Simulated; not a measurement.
# Co2Rh2H2, a composed functional: a self-consistent calculation at fixed positions

Program: an electronic-structure code (development build), plane waves with its own PAW datasets. The cell is a known structure type with other elements put in, at an estimated volume. It was generated, and needn't be a real material.

## Input

Lengths are in Å, energies in eV and positions fractional. Keys for the starting density, mixing and convergence are left out.

```yaml
crystal:
  lattice:
    - [3.125044, 0.0, 0.0]
    - [0.0, 3.125044, 0.0]
    - [0.0, 0.0, 5.420541]
  atoms:
    - { symbol: Co, position: [0.75, 0.25, 0.0] }
    - { symbol: Co, position: [0.25, 0.75, 0.0] }
    - { symbol: Rh, position: [0.25, 0.25, 0.3604] }
    - { symbol: Rh, position: [0.75, 0.75, 0.6396] }
    - { symbol: H, position: [0.25, 0.25, 0.7508] }
    - { symbol: H, position: [0.75, 0.75, 0.2492] }
kpoints:
  mp_grid: { grid: [6, 6, 4], shift: [0.0, 0.0, 0.5] }
magnetization:
  spin_polarized: false
scf:
  occupations: { method: fermi_dirac }
  lower_state_search: "off"
hamiltonian:
  pseudopotentials: { kind: paw }
  xc: { exchange: { pbe: 0.46, rpbe: 0.54 }, correlation: lda }
basis:
  ecutwfc: 420
```

## Result

- Free energy: -23259.0823 eV per cell, -3876.5137 eV per atom (its zero depends on the PAW datasets)
- Energy extrapolated to zero smearing: -23258.9588 eV per cell
- Valence electrons: 70
- k-points at the start of the run: 20
- Spin: not polarised

Electrons near each atom are the smooth valence density's integral over a sphere (radii in Å: Co 1.39, Rh 1.40, H 0.66). The spheres may overlap, only waves up to 11 Å⁻¹ are summed, and the values aren't ionic charges.

| Atom | Electrons |
|---|---|
| Co 1 | 17.55 |
| Co 2 | 17.55 |
| Rh 3 | 16.47 |
| Rh 4 | 16.47 |
| H 5 | 0.59 |
| H 6 | 0.59 |

Long-wave Fourier components of the smooth valence density, as its integral over the cell times exp(-iG·r), in electrons:

| h k l | d, Å | Re | Im |
|---|---|---|---|
| 0 0 1 | 5.420 | 12.1 | 0.00 |
| 0 0 2 | 2.710 | 19.2 | 0.00 |
| 0 1 1 | 2.707 | -13.9 | 0.00 |
| 0 1 -1 | 2.707 | 13.9 | 0.00 |
| 1 0 1 | 2.707 | -13.9 | 0.00 |
| 1 0 -1 | 2.707 | 13.9 | 0.00 |
| 1 1 0 | 2.210 | 4.40 | 0.00 |
| 1 -1 0 | 2.210 | -4.40 | 0.00 |
| 0 1 2 | 2.047 | 13.6 | 0.00 |
| 0 1 -2 | 2.047 | -13.6 | 0.00 |
| 1 0 2 | 2.047 | 13.6 | 0.00 |
| 1 0 -2 | 2.047 | -13.6 | 0.00 |
| 1 1 1 | 2.046 | 28.4 | 0.00 |
| 1 1 -1 | 2.046 | 28.4 | 0.00 |

This state isn't known to be the ground state.
